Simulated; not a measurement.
# ZnAgF3, r2SCAN: a self-consistent calculation at fixed positions

Program: an electronic-structure code (development build), plane waves with its own PAW datasets. The cell is disordered. It was generated, and needn't be a real material.

## Input

Lengths are in Å, energies in eV and positions fractional. Keys for the starting density, mixing and convergence are left out.

```yaml
crystal:
  lattice:
    - [4.234482, -0.068562, 0.540251]
    - [-0.76053, 3.363445, 1.012326]
    - [-0.294207, -0.348144, 4.295349]
  atoms:
    - { symbol: Zn, position: [0.012402, 0.816194, 0.498766] }
    - { symbol: Ag, position: [0.425957, 0.742234, 0.993079] }
    - { symbol: F, position: [0.714976, 0.227016, 0.558015] }
    - { symbol: F, position: [0.970453, 0.151708, 0.992378] }
    - { symbol: F, position: [0.443392, 0.525007, 0.530764] }
kpoints:
  mp_grid: { grid: [4, 5, 4], shift: [0.5, 0.0, 0.0] }
magnetization:
  spin_polarized: false
scf:
  occupations: { method: fermi_dirac }
  lower_state_search: "off"
hamiltonian:
  pseudopotentials: { kind: paw }
  xc: r2scan
basis:
  ecutwfc: 500
```

## Result

- Free energy: -13355.5443 eV per cell, -2671.1089 eV per atom (its zero depends on the PAW datasets)
- Energy extrapolated to zero smearing: -13355.5415 eV per cell
- Valence electrons: 52
- k-points at the start of the run: 40
- Spin: not polarised

Electrons near each atom are the smooth valence density's integral over a sphere (radii in Å: Zn 1.40, Ag 1.40, F 0.96). The spheres may overlap, only waves up to 11 Å⁻¹ are summed, and the values aren't ionic charges.

| Atom | Electrons |
|---|---|
| Zn 1 | 10.81 |
| Ag 2 | 17.88 |
| F 3 | 6.74 |
| F 4 | 6.66 |
| F 5 | 6.71 |

Long-wave Fourier components of the smooth valence density, as its integral over the cell times exp(-iG·r), in electrons:

| h k l | d, Å | Re | Im |
|---|---|---|---|
| 0 0 1 | 4.191 | -0.09 | 4.26 |
| 1 0 0 | 4.169 | -4.96 | -2.51 |
| 0 1 0 | 3.430 | 1.45 | 12.2 |
| 1 0 1 | 3.125 | -9.68 | -9.08 |
| 0 1 1 | 3.026 | 5.24 | 4.13 |
| 1 -1 0 | 2.969 | -0.84 | 11.0 |
| 1 0 -1 | 2.811 | -6.46 | -5.20 |
| 1 -1 -1 | 2.584 | -3.50 | 21.0 |
| 1 1 0 | 2.414 | 21.3 | -3.39 |
| 0 1 -1 | 2.393 | 1.86 | 4.08 |
| 1 1 1 | 2.333 | -3.71 | -18.2 |
| 1 -1 1 | 2.288 | -5.08 | 17.1 |
| 0 0 2 | 2.095 | 26.9 | -3.08 |
| 2 0 0 | 2.084 | 15.2 | 8.62 |

This state isn't known to be the ground state.
